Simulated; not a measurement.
# Sr3Cl6, PBE: a self-consistent calculation at fixed positions

Program: an electronic-structure code (development build), plane waves with its own PAW datasets. The cell is a slab in vacuum. It was generated, and needn't be a real material.

## Input

Lengths are in Å, energies in eV and positions fractional. Keys for the starting density, mixing and convergence are left out.

```yaml
crystal:
  lattice:
    - [7.010112, 0.0, 0.0]
    - [0.000602, 4.958116, 0.0]
    - [0.0, 0.0, 17.984473]
  atoms:
    - { symbol: Sr, position: [0.251172, 0.284237, 0.106308] }
    - { symbol: Sr, position: [0.801477, 0.717935, 0.187118] }
    - { symbol: Sr, position: [0.271269, 0.301953, 0.345952] }
    - { symbol: Cl, position: [0.624066, 0.833389, 0.048992] }
    - { symbol: Cl, position: [0.996057, 0.256756, 0.192345] }
    - { symbol: Cl, position: [0.476957, 0.76501, 0.324012] }
    - { symbol: Cl, position: [0.015022, 0.74133, 0.055961] }
    - { symbol: Cl, position: [0.483411, 0.233173, 0.194665] }
    - { symbol: Cl, position: [0.972966, 0.738386, 0.345731] }
kpoints:
  mp_grid: { grid: [3, 4, 1], shift: [0.5, 0.0, 0.0] }
magnetization:
  spin_polarized: false
scf:
  occupations: { method: fermi_dirac }
  lower_state_search: "off"
hamiltonian:
  pseudopotentials: { kind: paw }
  xc: pbe
basis:
  ecutwfc: 420
```

## Result

- Free energy: -17127.1571 eV per cell, -1903.0175 eV per atom (its zero depends on the PAW datasets)
- Energy extrapolated to zero smearing: -17127.1571 eV per cell
- Valence electrons: 72
- k-points at the start of the run: 7
- Spin: not polarised

Electrons near each atom are the smooth valence density's integral over a sphere (radii in Å: Sr 1.40, Cl 1.28). The spheres may overlap, only waves up to 11 Å⁻¹ are summed, and the values aren't ionic charges.

| Atom | Electrons |
|---|---|
| Sr 1 | 8.34 |
| Sr 2 | 8.03 |
| Sr 3 | 7.93 |
| Cl 4 | 6.20 |
| Cl 5 | 6.40 |
| Cl 6 | 6.24 |
| Cl 7 | 6.23 |
| Cl 8 | 6.38 |
| Cl 9 | 6.20 |

Long-wave Fourier components of the smooth valence density, as its integral over the cell times exp(-iG·r), in electrons:

| h k l | d, Å | Re | Im |
|---|---|---|---|
| 0 0 1 | 17.985 | 16.9 | -52.1 |
| 0 0 2 | 8.992 | -13.1 | -11.8 |
| 1 0 0 | 7.010 | 3.24 | -4.76 |
| 1 0 1 | 6.532 | -1.34 | 2.51 |
| 1 0 -1 | 6.532 | 6.10 | 6.07 |
| 0 0 3 | 5.995 | 5.18 | -10.5 |
| 1 0 2 | 5.529 | 7.16 | -3.62 |
| 1 0 -2 | 5.529 | -4.79 | 2.87 |
| 0 1 0 | 4.958 | -2.18 | 4.25 |
| 0 1 1 | 4.780 | 1.38 | 4.04 |
| 0 1 -1 | 4.780 | 2.63 | -1.61 |
| 1 0 3 | 4.556 | -9.51 | -9.85 |
| 1 0 -3 | 4.556 | 4.04 | -4.09 |
| 0 0 4 | 4.496 | -12.4 | -9.39 |

This state isn't known to be the ground state.
